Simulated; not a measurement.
# O6Fe4Sr2, PBE +U: a self-consistent calculation at fixed positions

Program: an electronic-structure code (development build), plane waves with its own PAW datasets. The cell is a known structure type with other elements put in, at an estimated volume. It was generated, and needn't be a real material.

## Input

Lengths are in Å, energies in eV and positions fractional. Keys for the starting density, mixing and convergence are left out.

```yaml
crystal:
  lattice:
    - [3.84945716, 0.0, 0.0]
    - [3.84945616, -11.32217888, 0.0]
    - [0.0, 0.0, -3.41988961]
  atoms:
    - { symbol: O, position: [0.5, 0.0, 0.0] }
    - { symbol: O, position: [0.5, 0.5, 0.0] }
    - { symbol: Fe, position: [0.3342, 0.1658, 0.0], spin: 4.0 }
    - { symbol: Fe, position: [0.3342, 0.6658, 0.0], spin: 4.0 }
    - { symbol: Fe, position: [0.6658, 0.3342, 0.0], spin: 4.0 }
    - { symbol: Fe, position: [0.6658, 0.8342, 0.0], spin: 4.0 }
    - { symbol: O, position: [0.1699, 0.3301, 0.0] }
    - { symbol: O, position: [0.1699, 0.8301, 0.0] }
    - { symbol: O, position: [0.8301, 0.1699, 0.0] }
    - { symbol: O, position: [0.8301, 0.6699, 0.0] }
    - { symbol: Sr, position: [0.0, 0.0, 0.5] }
    - { symbol: Sr, position: [0.0, 0.5, 0.5] }
kpoints:
  mp_grid: { grid: [5, 2, 5], shift: [0.5, 0.5, 0.5] }
magnetization:
  spin_polarized: true
scf:
  occupations: { method: cold, width: 0.1264 }
  lower_state_search: "off"
hamiltonian:
  pseudopotentials: { kind: paw }
  xc: pbe
  hubbard:
    projectors: all-electron-ortho-atomic
    sites: [{ species: Fe, l: d, u_eff: 2.83 }]
basis:
  ecutwfc: 420
```

## Result

- Free energy: -28412.5170 eV per cell, -2367.7097 eV per atom (its zero depends on the PAW datasets)
- Energy extrapolated to zero smearing: -28412.5159 eV per cell
- Valence electrons: 120
- k-points at the start of the run: 15
- Spin: collinear
- Total spin moment of the cell: about 14.6 μB

Electrons near each atom are the smooth valence density's integral over a sphere (radii in Å: O 0.95, Fe 1.40, Sr 1.40). The spheres may overlap, only waves up to 11 Å⁻¹ are summed, and the values aren't ionic charges. The spin moments are the program's own, from other spheres that don't overlap.

| Atom | Electrons | Spin moment, μB |
|---|---|---|
| O 1 | 5.79 | 0.12 |
| O 2 | 5.79 | 0.12 |
| Fe 3 | 16.40 | 3.02 |
| Fe 4 | 16.40 | 3.02 |
| Fe 5 | 16.40 | 3.02 |
| Fe 6 | 16.40 | 3.02 |
| O 7 | 5.82 | 0.17 |
| O 8 | 5.82 | 0.17 |
| O 9 | 5.82 | 0.17 |
| O 10 | 5.82 | 0.17 |
| Sr 11 | 8.20 | -0.01 |
| Sr 12 | 8.20 | -0.01 |

Long-wave Fourier components of the smooth valence density, as its integral over the cell times exp(-iG·r), in electrons:

| h k l | d, Å | Re | Im |
|---|---|---|---|
| 0 2 0 | 5.661 | -13.3 | 0.00 |
| 1 0 0 | 3.645 | -14.0 | 0.00 |
| 1 2 0 | 3.645 | -14.0 | 0.00 |
| 0 0 1 | 3.420 | 66.4 | 0.00 |
| 0 2 1 | 2.927 | -31.4 | 0.00 |
| 0 2 -1 | 2.927 | -31.4 | 0.00 |
| 0 4 0 | 2.830 | -12.9 | 0.00 |
| 1 -2 0 | 2.695 | 25.7 | 0.00 |
| 1 4 0 | 2.695 | 25.7 | 0.00 |
| 1 0 1 | 2.494 | -27.8 | 0.00 |
| 1 0 -1 | 2.494 | -27.8 | 0.00 |
| 1 2 1 | 2.494 | -27.8 | 0.00 |
| 1 2 -1 | 2.494 | -27.8 | 0.00 |
| 0 4 1 | 2.180 | -23.6 | 0.00 |

This state isn't known to be the ground state.
